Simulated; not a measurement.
# Zn2H4O4, PBE: a self-consistent calculation at fixed positions

Program: an electronic-structure code (development build), plane waves with its own PAW datasets. The cell is a known structure type with other elements put in, at an estimated volume. It was generated, and needn't be a real material.

## Input

Lengths are in Å, energies in eV and positions fractional. Keys for the starting density, mixing and convergence are left out.

```yaml
crystal:
  lattice:
    - [-0.084882, 0.0, 3.198639]
    - [5.324172, 0.0, 0.0]
    - [2.619645, 4.804821, 1.59932]
  atoms:
    - { symbol: Zn, position: [0.84746, 0.84746, 0.30508] }
    - { symbol: Zn, position: [0.15254, 0.15254, 0.69492] }
    - { symbol: H, position: [0.162532, 0.675914, 0.67609] }
    - { symbol: H, position: [0.838622, 0.352004, 0.32391] }
    - { symbol: H, position: [0.832, 0.5, 0.0] }
    - { symbol: O, position: [0.489, 0.115, 0.0] }
    - { symbol: O, position: [0.2154, 0.5994, 0.5592] }
    - { symbol: O, position: [0.7746, 0.1586, 0.4408] }
    - { symbol: H, position: [0.25, 0.666, 0.0] }
    - { symbol: O, position: [0.942, 0.687, 0.0] }
kpoints:
  mp_grid: { grid: [6, 4, 4], shift: [0.5, 0.0, 0.5] }
magnetization:
  spin_polarized: false
scf:
  occupations: { method: fermi_dirac }
  lower_state_search: "off"
hamiltonian:
  pseudopotentials: { kind: paw }
  xc: pbe
basis:
  ecutwfc: 420
```

## Result

- Free energy: -8969.9275 eV per cell, -896.9927 eV per atom (its zero depends on the PAW datasets)
- Energy extrapolated to zero smearing: -8969.9273 eV per cell
- Valence electrons: 52
- k-points at the start of the run: 48
- Spin: not polarised

Electrons near each atom are the smooth valence density's integral over a sphere (radii in Å: Zn 1.40, H 0.66, O 0.95). The spheres may overlap, only waves up to 11 Å⁻¹ are summed, and the values aren't ionic charges.

| Atom | Electrons |
|---|---|
| Zn 1 | 11.31 |
| Zn 2 | 11.31 |
| H 3 | 1.25 |
| H 4 | 1.25 |
| H 5 | 0.86 |
| O 6 | 5.53 |
| O 7 | 5.91 |
| O 8 | 5.91 |
| H 9 | 0.99 |
| O 10 | 5.96 |

Long-wave Fourier components of the smooth valence density, as the integral over the cell of the density times exp(-iG·r), in electrons:

| h k l | d, Å | Re | Im |
|---|---|---|---|
| 0 0 1 | 4.805 | -5.36 | 0.00 |
| 0 1 0 | 4.656 | 10.4 | 0.45 |
| 0 1 1 | 4.656 | 10.4 | 0.45 |
| 1 0 0 | 3.035 | 11.8 | 1.27 |
| 1 0 1 | 3.035 | 11.8 | 1.27 |
| 1 -1 0 | 2.774 | 4.94 | -1.90 |
| 0 1 2 | 2.744 | -10.4 | 4.53 |
| 0 1 -1 | 2.744 | -10.4 | 4.53 |
| 1 1 1 | 2.710 | 2.89 | -0.39 |
| 0 2 1 | 2.661 | 15.0 | 0.90 |
| 1 -1 1 | 2.403 | -2.68 | -11.2 |
| 1 -1 -1 | 2.403 | -2.68 | -11.2 |
| 0 0 2 | 2.402 | 1.93 | 0.00 |
| 1 1 0 | 2.361 | -5.08 | 9.69 |

This state isn't known to be the ground state.
